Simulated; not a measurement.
# ThAu2In, a composed functional: a self-consistent calculation at fixed positions

Program: an electronic-structure code (development build), plane waves with its own PAW datasets. The cell is disordered. It was generated, and needn't be a real material.

## Input

Lengths are in Å, energies in eV and positions fractional. Keys for the starting density, mixing and convergence are left out.

```yaml
crystal:
  lattice:
    - [4.125636, 0.408123, 0.139744]
    - [-0.704761, 4.44114, -0.206642]
    - [-0.105931, 0.902191, 4.929754]
  atoms:
    - { symbol: Th, position: [0.74264, 0.433089, 0.503246] }
    - { symbol: Au, position: [0.328175, 0.409433, 0.014225] }
    - { symbol: Au, position: [0.274354, 0.871677, 0.262007] }
    - { symbol: In, position: [0.249862, 0.9427, 0.75209] }
kpoints:
  mp_grid: { grid: [4, 4, 4], shift: [0.5, 0.0, 0.0] }
magnetization:
  spin_polarized: false
scf:
  occupations: { method: fermi_dirac }
  lower_state_search: "off"
hamiltonian:
  pseudopotentials: { kind: paw }
  xc:
    exchange: { pbe: { weight: 1.0, kappa: 1.213, mu: 0.1927 } }
    correlation: pbesol
basis:
  ecutwfc: 420
```

## Result

- Free energy: -45056.2923 eV per cell, -11264.0731 eV per atom (its zero depends on the PAW datasets)
- Energy extrapolated to zero smearing: -45056.2422 eV per cell
- Valence electrons: 63
- k-points at the start of the run: 32
- Spin: not polarised

Electrons near each atom are the smooth valence density's integral over a sphere (radii in Å: Th 1.40, Au 1.40, In 1.40). The spheres may overlap, only waves up to 11 Å⁻¹ are summed, and the values aren't ionic charges.

| Atom | Electrons |
|---|---|
| Th 1 | 8.55 |
| Au 2 | 18.18 |
| Au 3 | 18.24 |
| In 4 | 11.93 |

Long-wave Fourier components of the smooth valence density, as its integral over the cell times exp(-iG·r), in electrons:

| h k l | d, Å | Re | Im |
|---|---|---|---|
| 0 0 1 | 4.963 | 7.04 | -6.54 |
| 0 1 0 | 4.450 | 0.75 | 3.46 |
| 1 0 0 | 4.138 | -9.42 | -30.5 |
| 0 1 1 | 3.567 | -1.11 | -5.95 |
| 1 0 1 | 3.240 | -10.8 | -12.0 |
| 1 -1 0 | 3.133 | -3.53 | -12.2 |
| 1 0 -1 | 3.119 | -0.20 | -16.1 |
| 0 1 -1 | 3.107 | -12.4 | -5.29 |
| 1 1 0 | 2.937 | 10.3 | -7.68 |
| 1 -1 -1 | 2.735 | 10.2 | 2.99 |
| 1 1 1 | 2.670 | -3.50 | 9.61 |
| 1 -1 1 | 2.572 | 11.1 | 12.8 |
| 0 0 2 | 2.481 | -3.80 | -0.16 |
| 1 1 -1 | 2.406 | -1.30 | 15.0 |

This state isn't known to be the ground state.
